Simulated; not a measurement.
# Cu2O5C2H4, PBE +U: a self-consistent calculation at fixed positions

Program: an electronic-structure code (development build), plane waves with its own PAW datasets. The cell is a crystal's, with a point defect. It was generated, and needn't be a real material.

## Input

Lengths are in Å, energies in eV and positions fractional. Keys for the starting density, mixing and convergence are left out.

```yaml
crystal:
  lattice:
    - [3.302816, -0.000181, -0.003826]
    - [-0.00033, 6.015956, -0.004136]
    - [-1.5114, -0.004857, 7.196742]
  atoms:
    - { symbol: Cu, position: [0.500168, 0.500877, 0.500783] }
    - { symbol: Cu, position: [0.491492, 0.011548, 0.497974] }
    - { symbol: O, position: [0.095506, 0.748634, 0.431347] }
    - { symbol: O, position: [0.883159, 0.254093, 0.552416] }
    - { symbol: O, position: [0.424432, 0.447483, 0.231283] }
    - { symbol: O, position: [0.595186, 0.949291, 0.780572] }
    - { symbol: O, position: [0.41931, 0.061883, 0.221503] }
    - { symbol: C, position: [0.399778, 0.255536, 0.14674] }
    - { symbol: C, position: [0.583608, 0.751259, 0.841091] }
    - { symbol: H, position: [0.405811, 0.250407, 0.006862] }
    - { symbol: H, position: [0.612931, 0.755396, 0.005217] }
    - { symbol: H, position: [0.043074, 0.746593, 0.31327] }
    - { symbol: H, position: [0.946696, 0.248563, 0.683694] }
kpoints:
  mp_grid: { grid: [6, 3, 3], shift: [0.5, 0.5, 0.5] }
magnetization:
  spin_polarized: true
scf:
  occupations: { method: fermi_dirac }
hamiltonian:
  pseudopotentials: { kind: paw }
  xc: pbe
  hubbard:
    projectors: all-electron-ortho-atomic
    sites: [{ species: Cu, l: d, u: 7.63, j: 0.57 }]
total_charge: -2
basis:
  ecutwfc: 420
```

## Result

- Free energy: -16635.2053 eV per cell, -1279.6312 eV per atom (its zero depends on the PAW datasets)
- Energy extrapolated to zero smearing: -16635.1738 eV per cell
- Valence electrons: 82
- k-points at the start of the run: 27
- Spin: collinear, with every site's spin moment under 0.01 μB

Electrons near each atom are the smooth valence density's integral over a sphere (radii in Å: Cu 1.40, O 0.95, C 1.06, H 0.66). The spheres may overlap, only waves up to 11 Å⁻¹ are summed, and the values aren't ionic charges.

| Atom | Electrons |
|---|---|
| Cu 1 | 18.95 |
| Cu 2 | 19.01 |
| O 3 | 6.00 |
| O 4 | 5.91 |
| O 5 | 5.93 |
| O 6 | 5.93 |
| O 7 | 5.95 |
| C 8 | 5.44 |
| C 9 | 4.48 |
| H 10 | 0.97 |
| H 11 | 0.81 |
| H 12 | 1.45 |
| H 13 | 1.14 |

Long-wave Fourier components of the smooth valence density, as its integral over the cell times exp(-iG·r), in electrons:

| h k l | d, Å | Re | Im |
|---|---|---|---|
| 0 0 1 | 7.195 | -38.9 | -6.22 |
| 0 1 0 | 6.016 | 4.79 | -3.11 |
| 0 1 -1 | 4.618 | 6.47 | -3.78 |
| 0 1 1 | 4.612 | -3.60 | 5.76 |
| 0 0 2 | 3.598 | 23.7 | -0.29 |
| 1 0 0 | 3.232 | -39.0 | -2.12 |
| 1 0 -1 | 3.206 | 28.9 | -3.67 |
| 0 1 -2 | 3.089 | 9.19 | -2.12 |
| 0 1 2 | 3.086 | -16.5 | 1.38 |
| 0 2 0 | 3.008 | 23.9 | 0.03 |
| 1 -1 0 | 2.847 | -3.48 | -1.31 |
| 1 1 0 | 2.846 | -2.86 | 4.18 |
| 1 1 -1 | 2.829 | -15.9 | 2.70 |
| 1 -1 -1 | 2.829 | 18.9 | 5.98 |

This state isn't known to be the ground state.
